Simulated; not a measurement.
# Ag2Sn2Er2, PBE: a self-consistent calculation at fixed positions

Program: an electronic-structure code (development build), plane waves with its own PAW datasets. The cell is a known structure type with other elements put in, then strained and with its atoms displaced. It was generated, and needn't be a real material.

## Input

Lengths are in Å, energies in eV and positions fractional. Keys for the starting density, mixing and convergence are left out.

```yaml
crystal:
  lattice:
    - [4.551168, -0.197501, 0.066322]
    - [-2.446625, 4.027779, -0.071245]
    - [0.104007, -0.068964, 7.063931]
  atoms:
    - { symbol: Ag, position: [0.663306, 0.316898, 0.298648] }
    - { symbol: Ag, position: [0.344197, 0.66648, 0.800465] }
    - { symbol: Sn, position: [0.663451, 0.319548, 0.709025] }
    - { symbol: Sn, position: [0.334629, 0.679784, 0.218111] }
    - { symbol: Er, position: [0.002878, 0.010256, 0.991015] }
    - { symbol: Er, position: [0.989737, 0.996027, 0.501331] }
kpoints:
  mp_grid: { grid: [5, 5, 3], shift: [0.0, 0.0, 0.5] }
magnetization:
  spin_polarized: false
scf:
  occupations: { method: fermi_dirac }
  lower_state_search: "off"
hamiltonian:
  pseudopotentials: { kind: paw }
  xc: pbe
basis:
  ecutwfc: 420
```

## Result

- Free energy: -51403.8017 eV per cell, -8567.3003 eV per atom (its zero depends on the PAW datasets)
- Energy extrapolated to zero smearing: -51403.2327 eV per cell
- Valence electrons: 110
- k-points at the start of the run: 38
- Spin: not polarised

Electrons near each atom are the smooth valence density's integral over a sphere (radii in Å: Ag 1.40, Sn 1.40, Er 1.40). The spheres may overlap, only waves up to 11 Å⁻¹ are summed, and the values aren't ionic charges.

| Atom | Electrons |
|---|---|
| Ag 1 | 18.35 |
| Ag 2 | 18.33 |
| Sn 3 | 12.54 |
| Sn 4 | 12.54 |
| Er 5 | 20.09 |
| Er 6 | 20.10 |

Long-wave Fourier components of the smooth valence density, as its integral over the cell times exp(-iG·r), in electrons:

| h k l | d, Å | Re | Im |
|---|---|---|---|
| 0 0 1 | 7.061 | -0.54 | 1.08 |
| 1 -1 0 | 4.082 | 7.62 | 2.60 |
| 0 1 0 | 3.917 | 11.7 | -1.39 |
| 1 0 0 | 3.787 | 7.42 | 1.08 |
| 1 -1 1 | 3.588 | -7.26 | 14.1 |
| 0 0 2 | 3.530 | -7.50 | 9.65 |
| 1 -1 -1 | 3.482 | 8.67 | 8.03 |
| 0 1 -1 | 3.451 | 6.91 | 9.99 |
| 0 1 1 | 3.400 | -7.51 | 9.71 |
| 1 0 1 | 3.358 | 6.88 | -11.3 |
| 1 0 -1 | 3.317 | -6.80 | -12.2 |
| 1 -1 2 | 2.717 | 42.7 | -1.56 |
| 0 1 -2 | 2.646 | 40.8 | 1.76 |
| 1 -1 -2 | 2.626 | 44.2 | 2.08 |

This state isn't known to be the ground state.
